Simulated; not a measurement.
# YbF2, BLYP: a self-consistent calculation at fixed positions

Program: an electronic-structure code (development build), plane waves with its own PAW datasets. The system is an isolated atom, molecule or cluster in a periodic box.

## Input

Lengths are in Å, energies in eV and positions fractional. Keys for the starting density, mixing and convergence are left out.

```yaml
crystal:
  lattice:
    - [12.449401, 0.0, 0.0]
    - [0.0, 12.449401, 0.0]
    - [0.0, 0.0, 12.449401]
  atoms:
    - { symbol: Yb, position: [0.5, 0.5, 0.5] }
    - { symbol: F, position: [0.5, 0.5, 0.685109513] }
    - { symbol: F, position: [0.5, 0.5, 0.314890487] }
kpoints:
  mp_grid: { grid: [1, 1, 1], shift: [0.0, 0.0, 0.0] }
magnetization:
  spin_polarized: false
scf:
  occupations: { method: fermi_dirac }
  lower_state_search: "off"
hamiltonian:
  pseudopotentials: { kind: paw }
  xc: blyp
basis:
  ecutwfc: 420
```

## Result

- Free energy: -15441.4842 eV per cell, -5147.1614 eV per atom (its zero depends on the PAW datasets)
- Energy extrapolated to zero smearing: -15441.4221 eV per cell
- Valence electrons: 38
- k-points at the start of the run: 1
- Spin: not polarised

Electrons near each atom are the smooth valence density's integral over a sphere (radii in Å: Yb 1.40, F 0.96). The spheres may overlap, only waves up to 11 Å⁻¹ are summed, and the values aren't ionic charges.

| Atom | Electrons |
|---|---|
| Yb 1 | 21.92 |
| F 2 | 6.62 |
| F 3 | 6.62 |

Long-wave Fourier components of the smooth valence density, as its integral over the cell times exp(-iG·r), in electrons:

| h k l | d, Å | Re | Im |
|---|---|---|---|
| 0 0 1 | 12.449 | -28.2 | 0.00 |
| 0 1 0 | 12.449 | -37.2 | 0.00 |
| 1 0 0 | 12.449 | -37.2 | 0.00 |
| 0 1 1 | 8.803 | 27.6 | 0.00 |
| 0 1 -1 | 8.803 | 27.6 | 0.00 |
| 1 0 1 | 8.803 | 27.6 | 0.00 |
| 1 0 -1 | 8.803 | 27.6 | 0.00 |
| 1 1 0 | 8.803 | 36.5 | 0.00 |
| 1 -1 0 | 8.803 | 36.5 | 0.00 |
| 1 1 1 | 7.188 | -27.1 | 0.00 |
| 1 1 -1 | 7.188 | -27.1 | 0.00 |
| 1 -1 1 | 7.188 | -27.1 | 0.00 |
| 1 -1 -1 | 7.188 | -27.1 | 0.00 |
| 0 0 2 | 6.225 | 11.1 | 0.00 |

This state isn't known to be the ground state.
